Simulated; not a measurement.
# Y2Ti2N4, r2SCAN with spin-orbit coupling: a self-consistent calculation at fixed positions

Program: an electronic-structure code (development build), plane waves with its own PAW datasets. The cell is a known structure type with other elements put in, then strained and with its atoms displaced. It was generated, and needn't be a real material.

## Input

Lengths are in Å, energies in eV and positions fractional. Keys for the starting density, mixing and convergence are left out.

```yaml
crystal:
  lattice:
    - [3.789051, -0.134685, 0.06723]
    - [-0.12362, 3.447029, -0.031708]
    - [0.128809, -0.066188, 7.834275]
  atoms:
    - { symbol: "Y", position: [0.282901, 0.731596, 0.854203] }
    - { symbol: "Y", position: [0.719341, 0.216533, 0.145073] }
    - { symbol: Ti, position: [0.229793, 0.765109, 0.414898], spin: 1, spin_axis: [0.01644, -0.00845, 0.99983] }
    - { symbol: Ti, position: [0.782559, 0.258495, 0.583874], spin: 1, spin_axis: [0.01644, -0.00845, 0.99983] }
    - { symbol: "N", position: [0.25975, 0.237405, 0.528026] }
    - { symbol: "N", position: [0.717087, 0.731625, 0.482972] }
    - { symbol: "N", position: [0.230377, 0.778034, 0.160809] }
    - { symbol: "N", position: [0.745626, 0.239897, 0.83657] }
kpoints:
  mp_grid: { grid: [5, 5, 3], shift: [0.5, 0.5, 0.5] }
magnetization:
  noncollinear: true
  spin_orbit: true
scf:
  occupations: { method: fermi_dirac, width: 0.1003 }
hamiltonian:
  pseudopotentials: { kind: paw_fr }
  xc: r2scan
basis:
  ecutwfc: 500
```

## Result

- Free energy: -14268.7132 eV per cell, -1783.5892 eV per atom (its zero depends on the PAW datasets)
- Energy extrapolated to zero smearing: -14268.6551 eV per cell
- Valence electrons: 66
- k-points at the start of the run: 75
- Spin: spinor wavefunctions, with every site's spin moment under 0.01 μB

Electrons near each atom are the smooth valence density's integral over a sphere (radii in Å: Y 1.40, Ti 1.40, N 1.02). The spheres may overlap, only waves up to 11 Å⁻¹ are summed, and the values aren't ionic charges.

| Atom | Electrons |
|---|---|
| Y 1 | 8.95 |
| Y 2 | 8.98 |
| Ti 3 | 12.25 |
| Ti 4 | 12.42 |
| N 5 | 5.22 |
| N 6 | 5.20 |
| N 7 | 4.89 |
| N 8 | 4.89 |

Long-wave Fourier components of the smooth valence density, as its integral over the cell times exp(-iG·r), in electrons:

| h k l | d, Å | Re | Im |
|---|---|---|---|
| 0 0 1 | 7.830 | -11.5 | 0.32 |
| 0 0 2 | 3.915 | 9.27 | -0.56 |
| 1 0 0 | 3.780 | -0.46 | -0.13 |
| 1 0 1 | 3.450 | -6.78 | -0.14 |
| 0 1 0 | 3.440 | 1.72 | 0.00 |
| 1 0 -1 | 3.361 | 1.64 | 0.31 |
| 0 1 -1 | 3.168 | -5.59 | 2.34 |
| 0 1 1 | 3.131 | 6.83 | -2.15 |
| 1 0 2 | 2.766 | 13.8 | -0.98 |
| 1 0 -2 | 2.675 | -12.1 | 1.05 |
| 1 -1 0 | 2.639 | -21.5 | 0.08 |
| 0 0 3 | 2.610 | -19.8 | 0.38 |
| 0 1 -2 | 2.605 | 15.7 | 1.10 |
| 0 1 2 | 2.564 | -16.2 | -0.94 |

This state isn't known to be the ground state.
